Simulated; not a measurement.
# Rb2Ga14, r2SCAN: a self-consistent calculation at fixed positions

Program: an electronic-structure code (development build), plane waves with its own PAW datasets. The cell matches entry 2106106 of the Crystallography Open Database, at 1.032 times its volume per atom.

## Input

Lengths are in Å, energies in eV and positions fractional. Keys for the starting density, mixing and convergence are left out.

```yaml
crystal:
  lattice:
    - [6.67205, 0.0, 0.0]
    - [-3.336025, 5.778165, 0.0]
    - [-3.336025, 1.926052, 9.623032]
  atoms:
    - { symbol: Rb, position: [0.1947, 0.8053, 0.5841] }
    - { symbol: Rb, position: [0.8053, 0.1947, 0.4159] }
    - { symbol: Ga, position: [0.1826, 0.8174, 0.9441] }
    - { symbol: Ga, position: [0.1826, 0.4211, 0.9441] }
    - { symbol: Ga, position: [0.5789, 0.8174, 0.9441] }
    - { symbol: Ga, position: [0.8174, 0.1826, 0.0559] }
    - { symbol: Ga, position: [0.4211, 0.1826, 0.0559] }
    - { symbol: Ga, position: [0.8174, 0.5789, 0.0559] }
    - { symbol: Ga, position: [0.456, 0.544, 0.368] }
    - { symbol: Ga, position: [0.544, 0.456, 0.632] }
    - { symbol: Ga, position: [0.2169, 0.7831, 0.2318] }
    - { symbol: Ga, position: [0.2169, 0.202, 0.2318] }
    - { symbol: Ga, position: [0.798, 0.7831, 0.2318] }
    - { symbol: Ga, position: [0.7831, 0.2169, 0.7682] }
    - { symbol: Ga, position: [0.202, 0.2169, 0.7682] }
    - { symbol: Ga, position: [0.7831, 0.798, 0.7682] }
kpoints:
  mp_grid: { grid: [3, 3, 2], shift: [0.5, 0.5, 0.0] }
magnetization:
  spin_polarized: false
scf:
  occupations: { method: cold, width: 0.0912 }
  lower_state_search: "off"
hamiltonian:
  pseudopotentials: { kind: paw }
  xc: r2scan
basis:
  ecutwfc: 500
```

## Result

- Free energy: -59621.9714 eV per cell, -3726.3732 eV per atom (its zero depends on the PAW datasets)
- Energy extrapolated to zero smearing: -59621.9687 eV per cell
- Valence electrons: 200
- k-points at the start of the run: 8
- Spin: not polarised

Electrons near each atom are the smooth valence density's integral over a sphere (radii in Å: Rb 1.40, Ga 1.40). The spheres may overlap, only waves up to 11 Å⁻¹ are summed, and the values aren't ionic charges.

| Atom | Electrons |
|---|---|
| Rb 1 | 7.51 |
| Rb 2 | 7.51 |
| Ga 3 | 12.18 |
| Ga 4 | 12.17 |
| Ga 5 | 12.17 |
| Ga 6 | 12.18 |
| Ga 7 | 12.17 |
| Ga 8 | 12.17 |
| Ga 9 | 12.02 |
| Ga 10 | 12.02 |
| Ga 11 | 12.00 |
| Ga 12 | 11.99 |
| Ga 13 | 11.99 |
| Ga 14 | 12.00 |
| Ga 15 | 11.99 |
| Ga 16 | 11.99 |

Long-wave Fourier components of the smooth valence density, as its integral over the cell times exp(-iG·r), in electrons:

| h k l | d, Å | Re | Im |
|---|---|---|---|
| 0 0 1 | 9.623 | 47.8 | 0.00 |
| 0 1 0 | 5.666 | -2.56 | 0.00 |
| 1 -1 -1 | 5.666 | -2.56 | 0.00 |
| 1 0 0 | 5.666 | -2.56 | 0.00 |
| 0 1 1 | 5.364 | 21.9 | 0.00 |
| 1 -1 0 | 5.364 | 21.9 | 0.00 |
| 1 0 -1 | 5.364 | 21.9 | 0.00 |
| 0 0 2 | 4.811 | -9.97 | 0.00 |
| 1 -1 -2 | 4.511 | 0.98 | 0.00 |
| 0 1 -1 | 4.511 | 0.96 | 0.00 |
| 1 0 1 | 4.511 | 0.96 | 0.00 |
| 0 1 2 | 4.084 | -21.8 | 0.00 |
| 1 0 -2 | 4.084 | -21.8 | 0.00 |
| 1 -1 1 | 4.084 | -21.8 | 0.00 |

This state isn't known to be the ground state.
